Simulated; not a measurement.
# O2Pt, PBE: a self-consistent calculation at fixed positions

Program: an electronic-structure code (development build), plane waves with its own PAW datasets. The cell matches entry 1537410 of the Crystallography Open Database, at 1.010 times its volume per atom.

## Input

Lengths are in Å, energies in eV and positions fractional. Keys for the starting density, mixing and convergence are left out.

```yaml
crystal:
  lattice:
    - [3.110467, 0.0, 0.0]
    - [-1.555234, 2.693745, 0.0]
    - [0.0, 0.0, 4.17505]
  atoms:
    - { symbol: O, position: [0.3333, 0.6667, 0.25] }
    - { symbol: O, position: [0.6667, 0.3333, 0.75] }
    - { symbol: Pt, position: [0.0, 0.0, 0.0] }
kpoints:
  mp_grid: { grid: [7, 7, 4], shift: [0.0, 0.0, 0.5] }
magnetization:
  spin_polarized: false
scf:
  occupations: { method: fermi_dirac, width: 0.0216 }
  lower_state_search: "off"
hamiltonian:
  pseudopotentials: { kind: paw }
  xc: pbe
basis:
  ecutwfc: 420
```

## Result

- Free energy: -13654.1886 eV per cell, -4551.3962 eV per atom (its zero depends on the PAW datasets)
- Energy extrapolated to zero smearing: -13654.1886 eV per cell
- Valence electrons: 30
- k-points at the start of the run: 56
- Spin: not polarised

Electrons near each atom are the smooth valence density's integral over a sphere (radii in Å: O 0.95, Pt 1.40). The spheres may overlap, only waves up to 11 Å⁻¹ are summed, and the values aren't ionic charges.

| Atom | Electrons |
|---|---|
| O 1 | 5.58 |
| O 2 | 5.58 |
| Pt 3 | 17.22 |

Long-wave Fourier components of the smooth valence density, as its integral over the cell times exp(-iG·r), in electrons:

| h k l | d, Å | Re | Im |
|---|---|---|---|
| 0 0 1 | 4.175 | 13.3 | 0.00 |
| 0 1 0 | 2.694 | 5.58 | 0.00 |
| 1 0 0 | 2.694 | 5.58 | 0.00 |
| 1 -1 0 | 2.694 | 5.58 | 0.00 |
| 0 1 1 | 2.264 | 13.7 | 0.00 |
| 0 1 -1 | 2.264 | 1.84 | 0.00 |
| 1 0 1 | 2.264 | 1.84 | 0.00 |
| 1 0 -1 | 2.264 | 13.7 | 0.00 |
| 1 -1 1 | 2.264 | 13.7 | 0.00 |
| 1 -1 -1 | 2.264 | 1.84 | 0.00 |
| 0 0 2 | 2.087 | 0.71 | 0.00 |
| 0 1 2 | 1.650 | 6.34 | 0.00 |
| 0 1 -2 | 1.650 | 6.49 | 0.00 |
| 1 0 2 | 1.650 | 6.49 | 0.00 |

This state isn't known to be the ground state.
